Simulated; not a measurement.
# Eu2Se8K2P2, a composed functional: a self-consistent calculation at fixed positions

Program: an electronic-structure code (development build), plane waves with its own PAW datasets. The cell is strained, with displaced atoms. It was generated, and needn't be a real material.

## Input

Lengths are in Å, energies in eV and positions fractional. Keys for the starting density, mixing and convergence are left out.

```yaml
crystal:
  lattice:
    - [6.865756, -0.040344, 0.039466]
    - [-0.040964, 6.792252, 0.042752]
    - [-2.703986, 0.069169, 8.384276]
  atoms:
    - { symbol: Eu, position: [0.720218, 0.247675, 0.53579] }
    - { symbol: Eu, position: [0.275085, 0.745215, 0.452705] }
    - { symbol: Se, position: [0.106214, 0.249933, 0.844974] }
    - { symbol: Se, position: [0.898531, 0.752995, 0.154691] }
    - { symbol: Se, position: [0.13104, 0.25076, 0.441655] }
    - { symbol: Se, position: [0.873565, 0.746184, 0.553649] }
    - { symbol: Se, position: [0.497133, 0.010115, 0.253104] }
    - { symbol: Se, position: [0.508899, 0.492917, 0.747862] }
    - { symbol: Se, position: [0.504939, 0.999283, 0.736858] }
    - { symbol: Se, position: [0.500581, 0.495589, 0.25941] }
    - { symbol: K, position: [0.774047, 0.257108, 0.068502] }
    - { symbol: K, position: [0.230424, 0.741044, 0.941868] }
    - { symbol: P, position: [0.304345, 0.24851, 0.703483] }
    - { symbol: P, position: [0.701726, 0.750372, 0.303147] }
kpoints:
  mp_grid: { grid: [3, 3, 2], shift: [0.0, 0.5, 0.5] }
magnetization:
  spin_polarized: false
scf:
  occupations: { method: fermi_dirac }
  lower_state_search: "off"
hamiltonian:
  pseudopotentials: { kind: paw }
  xc: { exchange: { b88: 0.54, rpw86: 0.46 }, correlation: vwn5 }
basis:
  ecutwfc: 420
```

## Result

- Free energy: -66698.5338 eV per cell, -4764.1810 eV per atom (its zero depends on the PAW datasets)
- Energy extrapolated to zero smearing: -66698.1741 eV per cell
- Valence electrons: 190
- k-points at the start of the run: 9
- Spin: not polarised

Electrons near each atom are the smooth valence density's integral over a sphere (radii in Å: Eu 1.40, Se 1.40, K 1.40, P 1.39). The spheres may overlap, only waves up to 11 Å⁻¹ are summed, and the values aren't ionic charges.

| Atom | Electrons |
|---|---|
| Eu 1 | 14.75 |
| Eu 2 | 14.74 |
| Se 3 | 15.27 |
| Se 4 | 15.25 |
| Se 5 | 15.15 |
| Se 6 | 15.22 |
| Se 7 | 15.22 |
| Se 8 | 15.29 |
| Se 9 | 15.27 |
| Se 10 | 15.28 |
| K 11 | 7.83 |
| K 12 | 7.83 |
| P 13 | 5.41 |
| P 14 | 5.31 |

Long-wave Fourier components of the smooth valence density, as its integral over the cell times exp(-iG·r), in electrons:

| h k l | d, Å | Re | Im |
|---|---|---|---|
| 0 0 1 | 8.399 | -31.5 | -1.96 |
| 0 1 0 | 6.792 | -1.09 | -1.96 |
| 1 0 0 | 6.546 | -20.5 | 0.37 |
| 1 0 -1 | 6.137 | -7.15 | -0.05 |
| 0 1 1 | 5.314 | 20.6 | 0.10 |
| 0 1 -1 | 5.249 | -21.2 | 0.40 |
| 1 -1 0 | 4.731 | 2.88 | -2.64 |
| 1 1 0 | 4.696 | -3.18 | 2.57 |
| 1 -1 -1 | 4.591 | 10.2 | -0.34 |
| 1 0 1 | 4.542 | 12.9 | -1.03 |
| 1 1 -1 | 4.517 | -9.06 | 0.39 |
| 0 0 2 | 4.200 | -15.9 | 1.28 |
| 1 0 -2 | 4.148 | 11.8 | -0.45 |
| 1 1 1 | 3.779 | 7.56 | -2.15 |

This state isn't known to be the ground state.
